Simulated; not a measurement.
# Ru2Te4, PBE: a self-consistent calculation at fixed positions

Program: an electronic-structure code (development build), plane waves with its own PAW datasets. The cell is a known structure type with other elements put in, at an estimated volume. It was generated, and needn't be a real material.

## Input

Lengths are in Å, energies in eV and positions fractional. Keys for the starting density, mixing and convergence are left out.

```yaml
crystal:
  lattice:
    - [6.35748788, 0.0, 0.0]
    - [0.0, 6.35748788, 0.0]
    - [0.0, 0.0, 4.3968419]
  atoms:
    - { symbol: Ru, position: [0.0, 0.0, 0.0] }
    - { symbol: Ru, position: [0.5, 0.5, 0.5] }
    - { symbol: Te, position: [0.3058, 0.3058, 0.0] }
    - { symbol: Te, position: [0.1942, 0.8058, 0.5] }
    - { symbol: Te, position: [0.6942, 0.6942, 0.0] }
    - { symbol: Te, position: [0.8058, 0.1942, 0.5] }
kpoints:
  mp_grid: { grid: [3, 3, 4], shift: [0.5, 0.5, 0.5] }
magnetization:
  spin_polarized: false
scf:
  occupations: { method: fermi_dirac }
  lower_state_search: "off"
hamiltonian:
  pseudopotentials: { kind: paw }
  xc: pbe
basis:
  ecutwfc: 420
```

## Result

- Free energy: -39676.4748 eV per cell, -6612.7458 eV per atom (its zero depends on the PAW datasets)
- Energy extrapolated to zero smearing: -39676.3812 eV per cell
- Valence electrons: 96
- k-points at the start of the run: 6
- Spin: not polarised

Electrons near each atom are the smooth valence density's integral over a sphere (radii in Å: Ru 1.40, Te 1.40). The spheres may overlap, only waves up to 11 Å⁻¹ are summed, and the values aren't ionic charges.

| Atom | Electrons |
|---|---|
| Ru 1 | 14.92 |
| Ru 2 | 14.92 |
| Te 3 | 14.00 |
| Te 4 | 14.00 |
| Te 5 | 14.00 |
| Te 6 | 14.00 |

Long-wave Fourier components of the smooth valence density, as its integral over the cell times exp(-iG·r), in electrons:

| h k l | d, Å | Re | Im |
|---|---|---|---|
| 1 1 0 | 4.495 | 30.9 | 0.00 |
| 1 -1 0 | 4.495 | 30.9 | 0.00 |
| 0 1 1 | 3.616 | 7.50 | 0.00 |
| 0 1 -1 | 3.616 | 7.50 | 0.00 |
| 1 0 1 | 3.616 | 7.50 | 0.00 |
| 1 0 -1 | 3.616 | 7.50 | 0.00 |
| 0 2 0 | 3.179 | -9.64 | 0.00 |
| 2 0 0 | 3.179 | -9.64 | 0.00 |
| 1 1 1 | 3.143 | -34.2 | 0.00 |
| 1 1 -1 | 3.143 | -34.2 | 0.00 |
| 1 -1 1 | 3.143 | 34.2 | 0.00 |
| 1 -1 -1 | 3.143 | 34.2 | 0.00 |
| 1 2 0 | 2.843 | 21.6 | 0.00 |
| 1 -2 0 | 2.843 | -21.6 | 0.00 |

This state isn't known to be the ground state.
